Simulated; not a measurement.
# Mg8Dy4, r2SCAN: a self-consistent calculation at fixed positions

Program: an electronic-structure code (development build), plane waves with its own PAW datasets. The cell is strained, with displaced atoms. It was generated, and needn't be a real material.

## Input

Lengths are in Å, energies in eV and positions fractional. Keys for the starting density, mixing and convergence are left out.

```yaml
crystal:
  lattice:
    - [3.058336, 5.245328, 0.045469]
    - [-3.035192, 5.231965, 0.020269]
    - [0.040855, 0.061533, 9.787184]
  atoms:
    - { symbol: Mg, position: [0.829132, 0.827596, 0.210252] }
    - { symbol: Mg, position: [0.187443, 0.635358, 0.780974] }
    - { symbol: Mg, position: [0.304769, 0.895964, 0.213991] }
    - { symbol: Mg, position: [0.241585, 0.153331, 0.701661] }
    - { symbol: Mg, position: [0.782475, 0.305088, 0.23437] }
    - { symbol: Mg, position: [0.631282, 0.213142, 0.726083] }
    - { symbol: Mg, position: [0.006061, 0.949799, 0.948963] }
    - { symbol: Mg, position: [0.063862, 0.999375, 0.520298] }
    - { symbol: Dy, position: [0.316416, 0.296991, 0.045034] }
    - { symbol: Dy, position: [0.701363, 0.635494, 0.580756] }
    - { symbol: Dy, position: [0.310606, 0.395759, 0.394657] }
    - { symbol: Dy, position: [0.708789, 0.617338, 0.971054] }
kpoints:
  mp_grid: { grid: [4, 4, 2], shift: [0.5, 0.5, 0.5] }
magnetization:
  spin_polarized: false
scf:
  occupations: { method: fermi_dirac }
hamiltonian:
  pseudopotentials: { kind: paw }
  xc: r2scan
basis:
  ecutwfc: 500
```

## Result

- Free energy: -57863.1157 eV per cell, -4821.9263 eV per atom (its zero depends on the PAW datasets)
- Energy extrapolated to zero smearing: -57862.3959 eV per cell
- Valence electrons: 160
- k-points at the start of the run: 16
- Spin: not polarised

Electrons near each atom are the smooth valence density's integral over a sphere (radii in Å: Mg 1.40, Dy 1.40). The spheres may overlap, only waves up to 11 Å⁻¹ are summed, and the values aren't ionic charges.

| Atom | Electrons |
|---|---|
| Mg 1 | 8.98 |
| Mg 2 | 9.08 |
| Mg 3 | 8.97 |
| Mg 4 | 9.06 |
| Mg 5 | 8.97 |
| Mg 6 | 9.01 |
| Mg 7 | 9.02 |
| Mg 8 | 8.95 |
| Dy 9 | 17.83 |
| Dy 10 | 17.76 |
| Dy 11 | 17.77 |
| Dy 12 | 17.83 |

Long-wave Fourier components of the smooth valence density, as its integral over the cell times exp(-iG·r), in electrons:

| h k l | d, Å | Re | Im |
|---|---|---|---|
| 0 0 1 | 9.786 | 7.95 | -0.20 |
| 1 0 0 | 5.277 | -4.72 | -4.85 |
| 0 1 0 | 5.257 | -15.2 | -3.95 |
| 1 1 0 | 5.238 | -10.0 | 1.04 |
| 0 0 2 | 4.893 | 10.1 | -11.8 |
| 1 0 1 | 4.671 | -4.88 | 4.62 |
| 1 1 1 | 4.643 | 0.36 | 3.83 |
| 0 1 -1 | 4.633 | 7.73 | 3.33 |
| 0 1 1 | 4.630 | -4.36 | 1.27 |
| 1 0 -1 | 4.619 | 6.46 | 2.31 |
| 1 1 -1 | 4.594 | -12.5 | 1.73 |
| 1 0 2 | 3.612 | 14.2 | 7.95 |
| 1 1 2 | 3.598 | -34.6 | 0.00 |
| 0 1 -2 | 3.583 | -15.4 | 17.7 |

This state isn't known to be the ground state.
